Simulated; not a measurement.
# Si4Ta4Rh4, a composed functional: a self-consistent calculation at fixed positions

Program: an electronic-structure code (development build), plane waves with its own PAW datasets. The cell is a slab in vacuum. It was generated, and needn't be a real material.

## Input

Lengths are in Å, energies in eV and positions fractional. Keys for the starting density, mixing and convergence are left out.

```yaml
crystal:
  lattice:
    - [6.296605, 0.0, 0.0]
    - [0.620005, -6.974293, 0.0]
    - [0.0, 0.0, 18.87269715]
  atoms:
    - { symbol: Si, position: [0.78468, 0.638801, 0.45038608] }
    - { symbol: Si, position: [0.720323, 0.130515, 0.54790467] }
    - { symbol: Si, position: [0.273007, 0.864637, 0.45462463] }
    - { symbol: Si, position: [0.218115, 0.36719, 0.54936286] }
    - { symbol: Ta, position: [0.027655, 0.178007, 0.45109263] }
    - { symbol: Ta, position: [0.477428, 0.670418, 0.54961393] }
    - { symbol: Ta, position: [0.526801, 0.323056, 0.45208601] }
    - { symbol: Ta, position: [0.979048, 0.822963, 0.54489423] }
    - { symbol: Rh, position: [0.150319, 0.566883, 0.45489124] }
    - { symbol: Rh, position: [0.345906, 0.067989, 0.54864309] }
    - { symbol: Rh, position: [0.652902, 0.925152, 0.45241791] }
    - { symbol: Rh, position: [0.84884, 0.43232, 0.54744918] }
kpoints:
  mp_grid: { grid: [3, 3, 1], shift: [0.5, 0.0, 0.0] }
magnetization:
  spin_polarized: false
scf:
  occupations: { method: fermi_dirac }
  lower_state_search: "off"
hamiltonian:
  pseudopotentials: { kind: paw }
  xc: { exchange: { b88: 0.66, pbe: 0.34 }, correlation: vwn5 }
efield:
  axis: 3
  dipole_correction: true
  amplitude: -0.095
basis:
  ecutwfc: 420
```

## Result

- Free energy: -68630.0490 eV per cell, -5719.1707 eV per atom (its zero depends on the PAW datasets)
- Energy extrapolated to zero smearing: -68629.8084 eV per cell
- Valence electrons: 136
- k-points at the start of the run: 5
- Spin: not polarised

Electrons near each atom are the smooth valence density's integral over a sphere (radii in Å: Si 1.40, Ta 1.40, Rh 1.40). The spheres may overlap, only waves up to 11 Å⁻¹ are summed, and the values aren't ionic charges.

| Atom | Electrons |
|---|---|
| Si 1 | 4.22 |
| Si 2 | 3.92 |
| Si 3 | 4.02 |
| Si 4 | 4.12 |
| Ta 5 | 11.13 |
| Ta 6 | 11.13 |
| Ta 7 | 11.13 |
| Ta 8 | 11.22 |
| Rh 9 | 16.75 |
| Rh 10 | 16.66 |
| Rh 11 | 16.70 |
| Rh 12 | 16.66 |

Long-wave Fourier components of the smooth valence density, as its integral over the cell times exp(-iG·r), in electrons:

| h k l | d, Å | Re | Im |
|---|---|---|---|
| 0 0 1 | 18.873 | -128 | 0.26 |
| 0 0 2 | 9.436 | 105 | -0.41 |
| 0 1 0 | 6.974 | -0.70 | 0.44 |
| 0 1 1 | 6.542 | -0.41 | -0.76 |
| 0 1 -1 | 6.542 | 1.81 | -0.24 |
| 0 0 3 | 6.291 | -72.9 | 0.40 |
| 1 0 0 | 6.272 | 0.72 | -0.22 |
| 1 0 1 | 5.952 | -0.31 | -0.09 |
| 1 0 -1 | 5.952 | -1.29 | 0.56 |
| 0 1 2 | 5.609 | 1.29 | 1.08 |
| 0 1 -2 | 5.609 | -2.70 | 0.23 |
| 1 0 2 | 5.223 | 0.17 | 0.27 |
| 1 0 -2 | 5.223 | 1.83 | -0.80 |
| 1 1 0 | 4.883 | -14.2 | -0.45 |

This state isn't known to be the ground state.
